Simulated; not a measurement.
# CaVO3, LDA: a self-consistent calculation at fixed positions

Program: an electronic-structure code (development build), plane waves with its own PAW datasets. The cell is a known structure type with other elements put in, at an estimated volume. It was generated, and needn't be a real material.

## Input

Lengths are in Å, energies in eV and positions fractional. Keys for the starting density, mixing and convergence are left out.

```yaml
crystal:
  lattice:
    - [3.70902614, 0.0, 0.0]
    - [0.0, 3.70902614, 0.0]
    - [0.0, 0.0, 3.70902614]
  atoms:
    - { symbol: Ca, position: [0.5, 0.5, 0.5] }
    - { symbol: V, position: [0.0, 0.0, 0.0] }
    - { symbol: O, position: [0.5, 0.0, 0.0] }
    - { symbol: O, position: [0.0, 0.5, 0.0] }
    - { symbol: O, position: [0.0, 0.0, 0.5] }
kpoints:
  mp_grid: { grid: [5, 5, 5], shift: [0.5, 0.5, 0.5] }
magnetization:
  spin_polarized: false
scf:
  occupations: { method: fermi_dirac }
  lower_state_search: "off"
hamiltonian:
  pseudopotentials: { kind: paw }
  xc: lda
basis:
  ecutwfc: 420
```

## Result

- Free energy: -6305.7930 eV per cell, -1261.1586 eV per atom (its zero depends on the PAW datasets)
- Energy extrapolated to zero smearing: -6305.7828 eV per cell
- Valence electrons: 41
- k-points at the start of the run: 10
- Spin: not polarised

Electrons near each atom are the smooth valence density's integral over a sphere (radii in Å: Ca 1.40, V 1.40, O 0.95). The spheres may overlap, only waves up to 11 Å⁻¹ are summed, and the values aren't ionic charges.

| Atom | Electrons |
|---|---|
| Ca 1 | 8.48 |
| V 2 | 14.34 |
| O 3 | 5.77 |
| O 4 | 5.77 |
| O 5 | 5.77 |

Long-wave Fourier components of the smooth valence density, as its integral over the cell times exp(-iG·r), in electrons:

| h k l | d, Å | Re | Im |
|---|---|---|---|
| 0 0 1 | 3.709 | 7.82 | 0.00 |
| 0 1 0 | 3.709 | 7.82 | 0.00 |
| 1 0 0 | 3.709 | 7.82 | 0.00 |
| 0 1 1 | 2.623 | 8.29 | 0.00 |
| 0 1 -1 | 2.623 | 8.29 | 0.00 |
| 1 0 1 | 2.623 | 8.29 | 0.00 |
| 1 0 -1 | 2.623 | 8.29 | 0.00 |
| 1 1 0 | 2.623 | 8.29 | 0.00 |
| 1 -1 0 | 2.623 | 8.29 | 0.00 |
| 1 1 1 | 2.141 | -7.75 | 0.00 |
| 1 1 -1 | 2.141 | -7.75 | 0.00 |
| 1 -1 1 | 2.141 | -7.75 | 0.00 |
| 1 -1 -1 | 2.141 | -7.75 | 0.00 |
| 0 0 2 | 1.855 | 16.3 | 0.00 |

This state isn't known to be the ground state.
